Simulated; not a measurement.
# Zn2Ge2O16Ag4Cd2Pd6, PBE: a self-consistent calculation at fixed positions

Program: an electronic-structure code (development build), plane waves with its own PAW datasets. The cell is a stack of two films. It was generated, and needn't be a real material.

## Input

Lengths are in Å, energies in eV and positions fractional. Keys for the starting density, mixing and convergence are left out.

```yaml
crystal:
  lattice:
    - [5.682723, -0.103979, 0.108279]
    - [-0.103266, 5.839437, -2.6e-05]
    - [0.250865, -6.2e-05, 12.593661]
  atoms:
    - { symbol: Zn, position: [0.194547, 0.825737, 0.436386] }
    - { symbol: Zn, position: [0.80978, 0.326301, 0.184126] }
    - { symbol: Ge, position: [0.685761, 0.800592, 0.065504] }
    - { symbol: Ge, position: [0.291197, 0.355054, 0.305803] }
    - { symbol: O, position: [0.576485, 0.236083, 0.297573] }
    - { symbol: O, position: [0.421397, 0.716554, 0.041763] }
    - { symbol: Ag, position: [0.224447, 0.786473, 0.184815] }
    - { symbol: Ag, position: [0.803981, 0.342714, 0.42756] }
    - { symbol: O, position: [0.70672, 0.111998, 0.07693] }
    - { symbol: O, position: [0.304265, 0.59794, 0.342512] }
    - { symbol: Ag, position: [0.710782, 0.813728, 0.303252] }
    - { symbol: Ag, position: [0.293549, 0.327296, 0.048846] }
    - { symbol: O, position: [0.206028, 0.172096, 0.411926] }
    - { symbol: O, position: [0.78365, 0.672106, 0.159422] }
    - { symbol: O, position: [0.129224, 0.252156, 0.215795] }
    - { symbol: O, position: [0.847756, 0.748644, 0.477988] }
    - { symbol: Cd, position: [0.24932, 0.433617, 0.8056] }
    - { symbol: Cd, position: [0.727043, 0.914543, 0.593241] }
    - { symbol: Pd, position: [0.258714, 0.178913, 0.577726] }
    - { symbol: Pd, position: [0.98995, 0.949428, 0.810423] }
    - { symbol: Pd, position: [0.246336, 0.65774, 0.57944] }
    - { symbol: Pd, position: [0.471289, 0.946811, 0.804565] }
    - { symbol: Pd, position: [0.728202, 0.443903, 0.711335] }
    - { symbol: Pd, position: [0.743048, 0.451021, 0.927881] }
    - { symbol: O, position: [0.488573, 0.184523, 0.933932] }
    - { symbol: O, position: [0.992894, 0.185984, 0.700486] }
    - { symbol: O, position: [0.000732, 0.690386, 0.91656] }
    - { symbol: O, position: [0.505511, 0.661175, 0.690611] }
    - { symbol: O, position: [0.996342, 0.64911, 0.701952] }
    - { symbol: O, position: [0.473862, 0.681771, 0.925617] }
    - { symbol: O, position: [0.516259, 0.200179, 0.700993] }
    - { symbol: O, position: [0.990485, 0.169252, 0.933294] }
kpoints:
  mp_grid: { grid: [3, 3, 2], shift: [0.0, 0.0, 0.0] }
magnetization:
  spin_polarized: false
scf:
  occupations: { method: cold, width: 0.0118 }
  lower_state_search: "off"
hamiltonian:
  pseudopotentials: { kind: paw }
  xc: pbe
basis:
  ecutwfc: 420
```

## Result

- Free energy: -112981.3142 eV per cell, -3530.6661 eV per atom (its zero depends on the PAW datasets)
- Energy extrapolated to zero smearing: -112981.3139 eV per cell
- Valence electrons: 372
- k-points at the start of the run: 10
- Spin: not polarised

Electrons near each atom are the smooth valence density's integral over a sphere (radii in Å: Zn 1.40, Ge 1.40, O 0.95, Ag 1.40, Cd 1.40, Pd 1.40). The spheres may overlap, only waves up to 11 Å⁻¹ are summed, and the values aren't ionic charges.

| Atom | Electrons |
|---|---|
| Zn 1 | 12.12 |
| Zn 2 | 11.80 |
| Ge 3 | 15.70 |
| Ge 4 | 16.74 |
| O 5 | 5.71 |
| O 6 | 5.93 |
| Ag 7 | 17.94 |
| Ag 8 | 17.90 |
| O 9 | 5.64 |
| O 10 | 6.03 |
| Ag 11 | 18.02 |
| Ag 12 | 18.11 |
| O 13 | 5.74 |
| O 14 | 5.98 |
| O 15 | 5.88 |
| O 16 | 5.63 |
| Cd 17 | 18.62 |
| Cd 18 | 19.02 |
| Pd 19 | 17.24 |
| Pd 20 | 17.55 |
| Pd 21 | 17.54 |
| Pd 22 | 17.35 |
| Pd 23 | 18.17 |
| Pd 24 | 17.49 |
| O 25 | 5.57 |
| O 26 | 5.62 |
| O 27 | 5.56 |
| O 28 | 5.72 |
| O 29 | 5.66 |
| O 30 | 5.65 |
| O 31 | 5.72 |
| O 32 | 5.48 |

Long-wave Fourier components of the smooth valence density, as its integral over the cell times exp(-iG·r), in electrons:

| h k l | d, Å | Re | Im |
|---|---|---|---|
| 0 0 1 | 12.587 | 0.71 | 24.7 |
| 0 0 2 | 6.293 | -21.3 | -0.71 |
| 0 1 0 | 5.837 | -15.9 | 3.93 |
| 1 0 0 | 5.677 | -9.44 | -2.71 |
| 0 1 1 | 5.297 | -9.05 | -0.83 |
| 0 1 -1 | 5.293 | -16.5 | -9.52 |
| 1 0 1 | 5.252 | -14.6 | 7.30 |
| 1 0 -1 | 5.101 | -14.9 | 8.85 |
| 1 0 2 | 4.299 | -1.39 | 8.07 |
| 0 1 2 | 4.282 | 16.9 | -10.1 |
| 0 1 -2 | 4.277 | -12.7 | 9.22 |
| 0 0 3 | 4.196 | 0.94 | -0.30 |
| 1 -1 0 | 4.145 | 12.9 | 12.1 |
| 1 0 -2 | 4.136 | 0.48 | -6.08 |

This state isn't known to be the ground state.
